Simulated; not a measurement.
# In2Sb4S8Br2, PBEsol: a self-consistent calculation at fixed positions

Program: an electronic-structure code (development build), plane waves with its own PAW datasets. The cell matches entry 4001460 of the Crystallography Open Database, at 1.044 times its volume per atom.

## Input

Lengths are in Å, energies in eV and positions fractional. Keys for the starting density, mixing and convergence are left out.

```yaml
crystal:
  lattice:
    - [0.0, 3.922404, 0.0]
    - [10.233042, -1.961202, 0.0]
    - [-4.47572, 1.961202, -10.331138]
  atoms:
    - { symbol: In, position: [0.33668, 0.10714, 0.43378] }
    - { symbol: In, position: [0.66332, 0.89286, 0.56622] }
    - { symbol: Sb, position: [0.04659, 0.31008, 0.2169] }
    - { symbol: Sb, position: [0.95341, 0.68992, 0.7831] }
    - { symbol: Sb, position: [0.70494, 0.31292, 0.90304] }
    - { symbol: Sb, position: [0.29506, 0.68708, 0.09696] }
    - { symbol: S, position: [0.2123, 0.0764, 0.6518] }
    - { symbol: S, position: [0.7877, 0.9236, 0.3482] }
    - { symbol: S, position: [0.3195, 0.5075, 0.8685] }
    - { symbol: S, position: [0.6805, 0.4925, 0.1315] }
    - { symbol: S, position: [0.1013, 0.1779, 0.9753] }
    - { symbol: S, position: [0.8987, 0.8221, 0.0247] }
    - { symbol: S, position: [0.4634, 0.139, 0.2122] }
    - { symbol: S, position: [0.5366, 0.861, 0.7878] }
    - { symbol: Br, position: [0.89602, 0.32676, 0.53472] }
    - { symbol: Br, position: [0.10398, 0.67324, 0.46528] }
kpoints:
  mp_grid: { grid: [5, 2, 2], shift: [0.5, 0.0, 0.5] }
magnetization:
  spin_polarized: false
scf:
  occupations: { method: fermi_dirac }
  lower_state_search: "off"
hamiltonian:
  pseudopotentials: { kind: paw }
  xc: pbesol
basis:
  ecutwfc: 420
```

## Result

- Free energy: -49242.3636 eV per cell, -3077.6477 eV per atom (its zero depends on the PAW datasets)
- Energy extrapolated to zero smearing: -49242.3635 eV per cell
- Valence electrons: 148
- k-points at the start of the run: 10
- Spin: not polarised

Electrons near each atom are the smooth valence density's integral over a sphere (radii in Å: In 1.40, Sb 1.40, S 1.32, Br 1.40). The spheres may overlap, only waves up to 11 Å⁻¹ are summed, and the values aren't ionic charges.

| Atom | Electrons |
|---|---|
| In 1 | 11.36 |
| In 2 | 11.36 |
| Sb 3 | 12.90 |
| Sb 4 | 12.90 |
| Sb 5 | 12.88 |
| Sb 6 | 12.88 |
| S 7 | 5.25 |
| S 8 | 5.25 |
| S 9 | 5.23 |
| S 10 | 5.23 |
| S 11 | 5.22 |
| S 12 | 5.22 |
| S 13 | 5.22 |
| S 14 | 5.22 |
| Br 15 | 6.02 |
| Br 16 | 6.02 |

Long-wave Fourier components of the smooth valence density, as its integral over the cell times exp(-iG·r), in electrons:

| h k l | d, Å | Re | Im |
|---|---|---|---|
| 0 0 1 | 10.331 | 8.67 | 0.00 |
| 0 1 0 | 9.390 | 2.64 | 0.00 |
| 0 1 -1 | 8.939 | -11.9 | 0.00 |
| 0 1 1 | 5.882 | -41.7 | 0.00 |
| 0 1 -2 | 5.553 | -4.26 | 0.00 |
| 0 0 2 | 5.166 | 6.64 | 0.00 |
| 0 2 -1 | 5.107 | -14.1 | 0.00 |
| 0 2 0 | 4.695 | -27.3 | 0.00 |
| 0 2 -2 | 4.469 | 0.79 | 0.00 |
| 0 1 2 | 3.916 | 19.1 | 0.00 |
| 1 0 0 | 3.831 | 8.75 | 0.00 |
| 1 -1 1 | 3.831 | 8.76 | 0.00 |
| 0 1 -3 | 3.751 | -18.8 | 0.00 |
| 0 2 1 | 3.749 | -19.8 | 0.00 |

This state isn't known to be the ground state.
